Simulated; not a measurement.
# O4TbBi2I, PBE: a self-consistent calculation at fixed positions

Program: an electronic-structure code (development build), plane waves with its own PAW datasets. The cell is strained, with displaced atoms. It was generated, and needn't be a real material.

## Input

Lengths are in Å, energies in eV and positions fractional. Keys for the starting density, mixing and convergence are left out.

```yaml
crystal:
  lattice:
    - [3.989501, -0.010646, -0.015081]
    - [-0.010646, 3.953966, -0.028574]
    - [-0.036892, -0.069897, 9.723105]
  atoms:
    - { symbol: O, position: [0.508602, 0.006152, 0.856164] }
    - { symbol: O, position: [0.007954, 0.517934, 0.855686] }
    - { symbol: O, position: [0.506168, 0.007144, 0.149558] }
    - { symbol: O, position: [0.998953, 0.492206, 0.145167] }
    - { symbol: Tb, position: [0.004377, 0.988868, 0.001183] }
    - { symbol: Bi, position: [0.502082, 0.484547, 0.737257] }
    - { symbol: Bi, position: [0.514524, 0.511707, 0.257525] }
    - { symbol: I, position: [0.011531, 0.016322, 0.496459] }
kpoints:
  mp_grid: { grid: [5, 5, 2], shift: [0.5, 0.0, 0.0] }
magnetization:
  spin_polarized: false
scf:
  occupations: { method: fermi_dirac }
  lower_state_search: "off"
hamiltonian:
  pseudopotentials: { kind: paw }
  xc: pbe
basis:
  ecutwfc: 420
```

## Result

- Free energy: -44518.7170 eV per cell, -5564.8396 eV per atom (its zero depends on the PAW datasets)
- Energy extrapolated to zero smearing: -44518.3553 eV per cell
- Valence electrons: 90
- k-points at the start of the run: 26
- Spin: not polarised

Electrons near each atom are the smooth valence density's integral over a sphere (radii in Å: O 0.95, Tb 1.40, Bi 1.40, I 1.40). The spheres may overlap, only waves up to 11 Å⁻¹ are summed, and the values aren't ionic charges.

| Atom | Electrons |
|---|---|
| O 1 | 5.64 |
| O 2 | 5.63 |
| O 3 | 5.66 |
| O 4 | 5.65 |
| Tb 5 | 16.80 |
| Bi 6 | 12.64 |
| Bi 7 | 12.70 |
| I 8 | 15.12 |

Long-wave Fourier components of the smooth valence density, as its integral over the cell times exp(-iG·r), in electrons:

| h k l | d, Å | Re | Im |
|---|---|---|---|
| 0 0 1 | 9.722 | 14.3 | -0.67 |
| 0 0 2 | 4.861 | 0.99 | -0.21 |
| 1 0 0 | 3.989 | 6.50 | 0.00 |
| 0 1 0 | 3.954 | 6.49 | -0.63 |
| 1 0 -1 | 3.701 | 2.05 | 0.87 |
| 0 1 -1 | 3.681 | 1.85 | 2.51 |
| 1 0 1 | 3.681 | 3.80 | 0.31 |
| 0 1 1 | 3.644 | 3.62 | 1.72 |
| 0 0 3 | 3.241 | -12.7 | -0.28 |
| 1 0 -2 | 3.095 | 38.3 | -2.69 |
| 0 1 -2 | 3.089 | 38.7 | -0.93 |
| 1 0 2 | 3.072 | 38.4 | -1.25 |
| 0 1 2 | 3.046 | 36.5 | 0.84 |
| 1 -1 0 | 2.816 | 17.8 | -1.77 |

This state isn't known to be the ground state.
